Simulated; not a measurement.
# GaLiS4Zn, r2SCAN: a self-consistent calculation at fixed positions

Program: an electronic-structure code (development build), plane waves with its own PAW datasets. The cell is a known structure type with other elements put in, then strained and with its atoms displaced. It was generated, and needn't be a real material.

## Input

Lengths are in Å, energies in eV and positions fractional. Keys for the starting density, mixing and convergence are left out.

```yaml
crystal:
  lattice:
    - [-0.003526, 5.645852, -0.010712]
    - [5.658292, -0.003526, -0.074921]
    - [2.885578, 2.829484, -4.506373]
  atoms:
    - { symbol: Ga, position: [0.754324, 0.253459, 0.502038] }
    - { symbol: Li, position: [0.508085, 0.507287, 0.988005] }
    - { symbol: S, position: [0.41475, 0.918735, 0.732053] }
    - { symbol: S, position: [0.083329, 0.150931, 0.266868] }
    - { symbol: S, position: [0.843848, 0.344721, 0.741013] }
    - { symbol: S, position: [0.642134, 0.584156, 0.278066] }
    - { symbol: Zn, position: [0.994882, 0.997173, 0.005013] }
kpoints:
  mp_grid: { grid: [4, 4, 4], shift: [0.0, 0.0, 0.5] }
magnetization:
  spin_polarized: false
scf:
  occupations: { method: methfessel_paxton, width: 0.0906 }
  lower_state_search: "off"
hamiltonian:
  pseudopotentials: { kind: paw }
  xc: r2scan
total_charge: 1
basis:
  ecutwfc: 500
```

## Result

- Free energy: -10949.6680 eV per cell, -1564.2383 eV per atom (its zero depends on the PAW datasets)
- Energy extrapolated to zero smearing: -10949.6664 eV per cell
- Valence electrons: 51
- k-points at the start of the run: 32
- Spin: not polarised

Electrons near each atom are the smooth valence density's integral over a sphere (radii in Å: Ga 1.40, Li 1.40, S 1.32, Zn 1.40). The spheres may overlap, only waves up to 11 Å⁻¹ are summed, and the values aren't ionic charges.

| Atom | Electrons |
|---|---|
| Ga 1 | 13.58 |
| Li 2 | 3.00 |
| S 3 | 5.34 |
| S 4 | 5.33 |
| S 5 | 5.38 |
| S 6 | 5.36 |
| Zn 7 | 11.35 |

Long-wave Fourier components of the smooth valence density, as its integral over the cell times exp(-iG·r), in electrons:

| h k l | d, Å | Re | Im |
|---|---|---|---|
| 0 1 1 | 4.836 | 8.41 | 13.2 |
| 1 0 1 | 4.779 | 7.47 | -13.6 |
| 1 0 0 | 4.763 | 7.77 | 13.9 |
| 0 1 0 | 4.722 | 7.64 | -13.3 |
| 0 0 1 | 4.462 | -0.41 | 0.04 |
| 1 -1 0 | 3.999 | 0.76 | 0.28 |
| 1 1 1 | 3.993 | 0.69 | 1.02 |
| 1 1 2 | 3.008 | 19.6 | 9.19 |
| 1 -1 -1 | 3.002 | 18.8 | 10.2 |
| 1 -1 1 | 2.955 | 19.1 | -9.73 |
| 1 1 0 | 2.945 | 19.4 | -9.65 |
| 0 2 1 | 2.828 | 10.3 | -0.29 |
| 2 0 1 | 2.823 | 10.3 | -0.52 |
| 0 1 2 | 2.662 | 5.59 | -8.24 |

This state isn't known to be the ground state.
